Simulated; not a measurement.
# NiNaO2, r2SCANh: a self-consistent calculation at fixed positions

Program: an electronic-structure code (development build), plane waves with its own PAW datasets. The cell is a known structure type with other elements put in, then strained and with its atoms displaced. It was generated, and needn't be a real material.

## Input

Lengths are in Å, energies in eV and positions fractional. Keys for the starting density, mixing and convergence are left out.

```yaml
crystal:
  lattice:
    - [1.444491, 2.544619, 0.097993]
    - [-1.488839, 2.570223, 0.024618]
    - [0.148426, -1.57601, 5.189271]
  atoms:
    - { symbol: Ni, position: [0.521441, 0.494102, 0.532144], spin: 2.0 }
    - { symbol: Na, position: [0.052875, 0.01321, 0.026701], spin: 0.0 }
    - { symbol: O, position: [0.248771, 0.239397, 0.710255], spin: 0.0 }
    - { symbol: O, position: [0.772841, 0.76217, 0.305214], spin: 0.0 }
kpoints:
  mp_grid: { grid: [4, 4, 2], shift: [0, 0, 0] }
magnetization:
  spin_polarized: true
scf:
  occupations: { method: fermi_dirac }
hamiltonian:
  pseudopotentials: { kind: paw }
  xc: r2scanh
basis:
  ecutwfc: 500
```

## Result

The hybrid ran on the mesh above. Its free energy and density were then corrected to a 7×7×4 mesh, by adding the change that an r2SCAN run showed between the two meshes.

- Free energy: -8469.6055 eV per cell, -2117.4014 eV per atom (its zero depends on the PAW datasets)
- Valence electrons: 39
- k-points at the start of the run: 20
- Spin: collinear
- Total spin moment of the cell: about 1.0 μB

Electrons near each atom are the smooth valence density's integral over a sphere (radii in Å: Ni 1.38, Na 1.40, O 0.95). The spheres may overlap, only waves up to 11 Å⁻¹ are summed, and the values aren't ionic charges. The spin moments are the program's own, from other spheres that don't overlap.

| Atom | Electrons | Spin moment, μB |
|---|---|---|
| Ni 1 | 18.12 | 1.03 |
| Na 2 | 8.67 | 0.00 |
| O 3 | 5.73 | -0.01 |
| O 4 | 5.67 | -0.07 |

Long-wave Fourier components of the smooth valence density, as its integral over the cell times exp(-iG·r), in electrons:

| h k l | d, Å | Re | Im |
|---|---|---|---|
| 0 0 1 | 5.221 | -11.1 | 2.02 |
| 0 0 2 | 2.610 | 10.7 | -6.32 |
| 0 1 0 | 2.522 | -5.55 | -0.98 |
| 1 0 0 | 2.516 | -5.69 | -0.43 |
| 1 1 -1 | 2.502 | -5.01 | -2.79 |
| 1 1 0 | 2.465 | 9.98 | -3.09 |
| 0 1 -1 | 2.451 | 10.3 | 3.05 |
| 1 0 -1 | 2.353 | 10.4 | -0.04 |
| 1 0 1 | 2.189 | 21.8 | -7.15 |
| 0 1 1 | 2.125 | 22.3 | -3.51 |
| 1 1 -2 | 2.093 | 21.7 | 2.98 |
| 1 1 1 | 2.029 | -3.01 | -0.18 |
| 0 1 -2 | 2.003 | -1.31 | -2.86 |
| 1 0 -2 | 1.901 | -1.77 | -2.58 |

This state isn't known to be the ground state.
